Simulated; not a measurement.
# Pb2Se2O6, PBE: a self-consistent calculation at fixed positions

Program: an electronic-structure code (development build), plane waves with its own PAW datasets. The cell is strained, with displaced atoms. It was generated, and needn't be a real material.

## Input

Lengths are in Å, energies in eV and positions fractional. Keys for the starting density, mixing and convergence are left out.

```yaml
crystal:
  lattice:
    - [4.509297, -0.071167, -0.005319]
    - [-0.08636, 5.420206, -0.090548]
    - [-1.882509, -0.074841, 6.212075]
  atoms:
    - { symbol: Pb, position: [0.660545, 0.24567, 0.310362] }
    - { symbol: Pb, position: [0.358484, 0.754849, 0.702909] }
    - { symbol: Se, position: [0.08939, 0.758762, 0.155647] }
    - { symbol: Se, position: [0.925944, 0.256331, 0.838109] }
    - { symbol: O, position: [0.712017, 0.742844, 0.134267] }
    - { symbol: O, position: [0.277936, 0.238332, 0.876141] }
    - { symbol: O, position: [0.210074, 0.516297, 0.368463] }
    - { symbol: O, position: [0.782359, 0.982005, 0.653488] }
    - { symbol: O, position: [0.790565, 0.487967, 0.66003] }
    - { symbol: O, position: [0.20718, 0.9809, 0.350613] }
kpoints:
  mp_grid: { grid: [4, 4, 3], shift: [0.5, 0.0, 0.0] }
magnetization:
  spin_polarized: false
scf:
  occupations: { method: fermi_dirac }
  lower_state_search: "off"
hamiltonian:
  pseudopotentials: { kind: paw }
  xc: pbe
basis:
  ecutwfc: 420
```

## Result

- Free energy: -38149.5439 eV per cell, -3814.9544 eV per atom (its zero depends on the PAW datasets)
- Energy extrapolated to zero smearing: -38149.5439 eV per cell
- Valence electrons: 96
- k-points at the start of the run: 24
- Spin: not polarised

Electrons near each atom are the smooth valence density's integral over a sphere (radii in Å: Pb 1.40, Se 1.40, O 0.95). The spheres may overlap, only waves up to 11 Å⁻¹ are summed, and the values aren't ionic charges.

| Atom | Electrons |
|---|---|
| Pb 1 | 11.78 |
| Pb 2 | 11.85 |
| Se 3 | 16.54 |
| Se 4 | 17.06 |
| O 5 | 5.75 |
| O 6 | 5.93 |
| O 7 | 5.60 |
| O 8 | 5.63 |
| O 9 | 5.72 |
| O 10 | 5.77 |

Long-wave Fourier components of the smooth valence density, as its integral over the cell times exp(-iG·r), in electrons:

| h k l | d, Å | Re | Im |
|---|---|---|---|
| 0 0 1 | 6.207 | 2.00 | 1.07 |
| 0 1 0 | 5.416 | 0.95 | 1.48 |
| 1 0 0 | 4.311 | 13.5 | -0.34 |
| 1 0 -1 | 4.154 | 15.3 | -0.96 |
| 0 1 -1 | 4.151 | -10.6 | 1.02 |
| 0 1 1 | 4.015 | 11.3 | -0.92 |
| 1 -1 0 | 3.441 | -16.8 | 0.36 |
| 1 -1 -1 | 3.322 | 29.5 | -1.30 |
| 1 1 0 | 3.309 | 15.6 | -2.32 |
| 1 1 -1 | 3.271 | -28.8 | 1.19 |
| 1 0 1 | 3.138 | 4.43 | -0.94 |
| 0 0 2 | 3.104 | -26.6 | 1.31 |
| 1 0 -2 | 2.962 | -9.97 | -2.69 |
| 1 -1 1 | 2.771 | -16.4 | -0.35 |

This state isn't known to be the ground state.
